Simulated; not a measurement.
# Au4Si4Dy4, r2SCAN +U: a self-consistent calculation at fixed positions

Program: an electronic-structure code (development build), plane waves with its own PAW datasets. The cell is a known structure type with other elements put in, at an estimated volume. It was generated, and needn't be a real material.

## Input

Lengths are in Å, energies in eV and positions fractional. Keys for the starting density, mixing and convergence are left out.

```yaml
crystal:
  lattice:
    - [0.0, 7.37699553, 0.0]
    - [4.25911047, 0.0, 0.0]
    - [0.0, 0.0, 7.61832343]
  atoms:
    - { symbol: Au, position: [0.33335, 0.99995, 0.25] }
    - { symbol: Au, position: [0.83335, 0.49995, 0.25] }
    - { symbol: Au, position: [0.16665, 0.49995, 0.75] }
    - { symbol: Au, position: [0.66665, 0.99995, 0.75] }
    - { symbol: Si, position: [0.33335, 0.99995, 0.75] }
    - { symbol: Si, position: [0.83335, 0.49995, 0.75] }
    - { symbol: Si, position: [0.16665, 0.49995, 0.25] }
    - { symbol: Si, position: [0.66665, 0.99995, 0.25] }
    - { symbol: Dy, position: [0.0, 0.0, 0.0], spin: 5.0 }
    - { symbol: Dy, position: [0.5, 0.5, 0.0], spin: 5.0 }
    - { symbol: Dy, position: [0.0, 0.0, 0.5], spin: 5.0 }
    - { symbol: Dy, position: [0.5, 0.5, 0.5], spin: 5.0 }
kpoints:
  mp_grid: { grid: [3, 4, 3], shift: [0.0, 0.0, 0.5] }
magnetization:
  spin_polarized: true
scf:
  occupations: { method: fermi_dirac, width: 0.0592 }
hamiltonian:
  pseudopotentials: { kind: paw }
  xc: r2scan
  hubbard:
    projectors: all-electron-ortho-atomic
    sites: [{ species: Dy, l: f, u_eff: 4.32 }]
basis:
  ecutwfc: 500
```

## Result

- Free energy: -97692.4059 eV per cell, -8141.0338 eV per atom (its zero depends on the PAW datasets)
- Energy extrapolated to zero smearing: -97692.3882 eV per cell
- Valence electrons: 172
- k-points at the start of the run: 12
- Spin: collinear
- Total spin moment of the cell: about 20.4 μB

Electrons near each atom are the smooth valence density's integral over a sphere (radii in Å: Au 1.40, Si 1.40, Dy 1.40). The spheres may overlap, only waves up to 11 Å⁻¹ are summed, and the values aren't ionic charges. The spin moments are the program's own, from other spheres that don't overlap.

| Atom | Electrons | Spin moment, μB |
|---|---|---|
| Au 1 | 18.17 | -0.02 |
| Au 2 | 18.17 | -0.02 |
| Au 3 | 18.17 | -0.02 |
| Au 4 | 18.17 | -0.02 |
| Si 5 | 3.62 | -0.04 |
| Si 6 | 3.62 | -0.04 |
| Si 7 | 3.62 | -0.04 |
| Si 8 | 3.62 | -0.04 |
| Dy 9 | 17.67 | 5.08 |
| Dy 10 | 17.67 | 5.08 |
| Dy 11 | 17.67 | 5.08 |
| Dy 12 | 17.67 | 5.08 |

Long-wave Fourier components of the smooth valence density, as the integral over the cell of the density times exp(-iG·r), in electrons:

| h k l | d, Å | Re | Im |
|---|---|---|---|
| 0 0 2 | 3.809 | -5.06 | 0.00 |
| 1 1 0 | 3.688 | 25.8 | -0.01 |
| 1 -1 0 | 3.688 | 25.8 | 0.01 |
| 2 0 0 | 3.688 | 25.9 | 0.00 |
| 1 1 1 | 3.320 | -39.1 | -0.01 |
| 1 1 -1 | 3.320 | 39.1 | 0.01 |
| 1 -1 1 | 3.320 | -39.1 | 0.01 |
| 1 -1 -1 | 3.320 | 39.1 | -0.01 |
| 2 0 1 | 3.320 | 39.1 | 0.00 |
| 2 0 -1 | 3.320 | -39.1 | 0.00 |
| 1 1 2 | 2.650 | 67.2 | 0.01 |
| 1 1 -2 | 2.650 | 67.2 | 0.01 |
| 1 -1 2 | 2.650 | 67.2 | -0.01 |
| 1 -1 -2 | 2.650 | 67.2 | -0.01 |

This state isn't known to be the ground state. An open f shell has many self-consistent states, and a run often ends in a higher one.
